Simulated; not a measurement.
# AlP, PBE0: a self-consistent calculation at fixed positions

Program: an electronic-structure code (development build), plane waves with its own PAW datasets. The cell is a known structure type with other elements put in, then strained and with its atoms displaced. It was generated, and needn't be a real material.

## Input

Lengths are in Å, energies in eV and positions fractional. Keys for the starting density, mixing and convergence are left out.

```yaml
crystal:
  lattice:
    - [-0.049183, 2.650622, 2.675364]
    - [2.6103, -0.005766, 2.631947]
    - [2.640232, 2.637135, -0.035697]
  atoms:
    - { symbol: Al, position: [0.94697, 0.086327, 0.999961] }
    - { symbol: P, position: [0.274696, 0.11233, 0.296334] }
kpoints:
  mp_grid: { grid: [4, 4, 4], shift: [0, 0, 0] }
magnetization:
  spin_polarized: false
scf:
  occupations: { method: fermi_dirac, width: 0.0139 }
hamiltonian:
  pseudopotentials: { kind: paw }
  xc: pbe0
basis:
  ecutwfc: 420
```

## Result

The hybrid ran on the mesh above. Its free energy and density were then corrected to a 6×6×6 mesh, by adding the change that a PBE run showed between the two meshes.

- Free energy: -1294.4990 eV per cell, -647.2495 eV per atom (its zero depends on the PAW datasets)
- Valence electrons: 8
- k-points at the start of the run: 36
- Spin: not polarised

Electrons near each atom are the smooth valence density's integral over a sphere (radii in Å: Al 1.40, P 1.39). The spheres may overlap, only waves up to 11 Å⁻¹ are summed, and the values aren't ionic charges.

| Atom | Electrons |
|---|---|
| Al 1 | 2.60 |
| P 2 | 4.99 |

Long-wave Fourier components of the smooth valence density, as its integral over the cell times exp(-iG·r), in electrons:

| h k l | d, Å | Re | Im |
|---|---|---|---|
| 1 0 0 | 3.107 | 0.21 | -1.91 |
| 0 0 1 | 3.086 | -0.04 | -1.99 |
| 0 1 0 | 3.041 | 1.91 | -1.52 |
| 1 1 1 | 3.032 | -0.34 | 1.71 |
| 1 1 0 | 2.671 | -0.78 | -0.97 |
| 0 1 1 | 2.649 | -0.91 | -0.88 |
| 1 0 1 | 2.647 | -0.98 | 0.64 |
| 1 0 -1 | 1.909 | -0.03 | -0.04 |
| 2 1 1 | 1.883 | -0.17 | 0.00 |
| 1 -1 0 | 1.879 | 0.07 | -0.16 |
| 0 1 -1 | 1.877 | 0.05 | 0.16 |
| 1 1 2 | 1.866 | -0.14 | 0.06 |
| 1 2 1 | 1.853 | 0.01 | 0.14 |
| 2 1 0 | 1.623 | -0.20 | -0.35 |

This state isn't known to be the ground state.
